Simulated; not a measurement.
# Au2Zr6, PBE: a self-consistent calculation at fixed positions

Program: an electronic-structure code (development build), plane waves with its own PAW datasets. The cell is disordered. It was generated, and needn't be a real material.

## Input

Lengths are in Å, energies in eV and positions fractional. Keys for the starting density, mixing and convergence are left out.

```yaml
crystal:
  lattice:
    - [5.885122, -0.550937, 0.477055]
    - [-0.221155, 5.450634, 0.582218]
    - [-1.068677, -0.280865, 5.691611]
  atoms:
    - { symbol: Au, position: [0.043514, 0.905741, 0.319085] }
    - { symbol: Au, position: [0.112069, 0.47301, 0.469005] }
    - { symbol: Zr, position: [0.074234, 0.159981, 0.859655] }
    - { symbol: Zr, position: [0.544372, 0.277384, 0.714138] }
    - { symbol: Zr, position: [0.905878, 0.634555, 0.933337] }
    - { symbol: Zr, position: [0.513392, 0.78845, 0.526457] }
    - { symbol: Zr, position: [0.716862, 0.229222, 0.25336] }
    - { symbol: Zr, position: [0.403237, 0.59839, 0.055475] }
kpoints:
  mp_grid: { grid: [3, 4, 3], shift: [0.0, 0.0, 0.0] }
magnetization:
  spin_polarized: false
scf:
  occupations: { method: tetrahedron }
  lower_state_search: "off"
hamiltonian:
  pseudopotentials: { kind: paw }
  xc: pbe
basis:
  ecutwfc: 420
```

## Result

- Free energy: -51400.0699 eV per cell, -6425.0087 eV per atom (its zero depends on the PAW datasets)
- Valence electrons: 110
- k-points at the start of the run: 19
- Spin: not polarised

Electrons near each atom are the smooth valence density's integral over a sphere (radii in Å: Au 1.40, Zr 1.40). The spheres may overlap, only waves up to 11 Å⁻¹ are summed, and the values aren't ionic charges.

| Atom | Electrons |
|---|---|
| Au 1 | 17.96 |
| Au 2 | 18.02 |
| Zr 3 | 10.05 |
| Zr 4 | 10.18 |
| Zr 5 | 10.15 |
| Zr 6 | 10.09 |
| Zr 7 | 10.09 |
| Zr 8 | 10.07 |

Long-wave Fourier components of the smooth valence density, as its integral over the cell times exp(-iG·r), in electrons:

| h k l | d, Å | Re | Im |
|---|---|---|---|
| 1 0 0 | 5.859 | 16.3 | -6.66 |
| 0 0 1 | 5.761 | -10.9 | -8.73 |
| 0 1 0 | 5.437 | -9.62 | 1.34 |
| 1 0 -1 | 4.312 | -2.23 | 19.1 |
| 1 -1 0 | 4.243 | -1.46 | 3.12 |
| 0 1 1 | 4.061 | 8.79 | -8.11 |
| 1 0 1 | 3.930 | -3.31 | -4.41 |
| 0 1 -1 | 3.856 | -10.1 | 5.56 |
| 1 1 0 | 3.769 | 10.1 | 7.88 |
| 1 -1 -1 | 3.607 | 11.3 | -12.4 |
| 1 -1 1 | 3.254 | 10.5 | -5.45 |
| 1 1 -1 | 3.189 | 1.09 | 10.4 |
| 1 1 1 | 3.121 | 13.6 | -21.7 |
| 2 0 0 | 2.930 | 24.4 | -17.5 |

This state isn't known to be the ground state.
